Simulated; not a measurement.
# CaCrO2, HSE06: a self-consistent calculation at fixed positions

Program: an electronic-structure code (development build), plane waves with its own PAW datasets. The cell is a known structure type with other elements put in, at an estimated volume. It was generated, and needn't be a real material.

## Input

Lengths are in Å, energies in eV and positions fractional. Keys for the starting density, mixing and convergence are left out.

```yaml
crystal:
  lattice:
    - [3.859601, 0.0, 0.0]
    - [0.0, 3.859601, 0.0]
    - [0.0, 0.0, 3.327441]
  atoms:
    - { symbol: Ca, position: [0.5, 0.5, 0.5] }
    - { symbol: Cr, position: [0.0, 0.0, 0.0], spin: 3.0 }
    - { symbol: O, position: [0.5, 0.0, 0.0] }
    - { symbol: O, position: [0.0, 0.5, 0.0] }
kpoints:
  mp_grid: { grid: [5, 5, 5], shift: [0, 0, 0] }
magnetization:
  spin_polarized: true
scf:
  occupations: { method: fermi_dirac }
hamiltonian:
  pseudopotentials: { kind: paw }
  xc: hse06
basis:
  ecutwfc: 420
```

## Result

- Free energy: -6333.1656 eV per cell, -1583.2914 eV per atom (its zero depends on the PAW datasets)
- Energy extrapolated to zero smearing: -6333.1650 eV per cell
- Valence electrons: 36
- k-points at the start of the run: 18
- Spin: collinear
- Total spin moment of the cell: about 4.0 μB

Electrons near each atom are the smooth valence density's integral over a sphere (radii in Å: Ca 1.40, Cr 1.40, O 0.95). The spheres may overlap, only waves up to 11 Å⁻¹ are summed, and the values aren't ionic charges. The spin moments are the program's own, from other spheres that don't overlap.

| Atom | Electrons | Spin moment, μB |
|---|---|---|
| Ca 1 | 8.48 | 0.02 |
| Cr 2 | 14.08 | 2.81 |
| O 3 | 5.80 | 0.05 |
| O 4 | 5.80 | 0.05 |

Long-wave Fourier components of the smooth valence density, as its integral over the cell times exp(-iG·r), in electrons:

| h k l | d, Å | Re | Im |
|---|---|---|---|
| 0 1 0 | 3.860 | 3.93 | 0.00 |
| 1 0 0 | 3.860 | 3.93 | 0.00 |
| 0 0 1 | 3.327 | 13.6 | 0.00 |
| 1 1 0 | 2.729 | 5.41 | 0.00 |
| 1 -1 0 | 2.729 | 5.41 | 0.00 |
| 0 1 1 | 2.520 | 13.1 | 0.00 |
| 0 1 -1 | 2.520 | 13.1 | 0.00 |
| 1 0 1 | 2.520 | 13.1 | 0.00 |
| 1 0 -1 | 2.520 | 13.1 | 0.00 |
| 1 1 1 | 2.110 | -3.31 | 0.00 |
| 1 1 -1 | 2.110 | -3.31 | 0.00 |
| 1 -1 1 | 2.110 | -3.31 | 0.00 |
| 1 -1 -1 | 2.110 | -3.31 | 0.00 |
| 0 2 0 | 1.930 | 15.6 | 0.00 |

This state isn't known to be the ground state. A hybrid can settle in a wrong state on a partly filled d or f shell, so these values are doubtful.
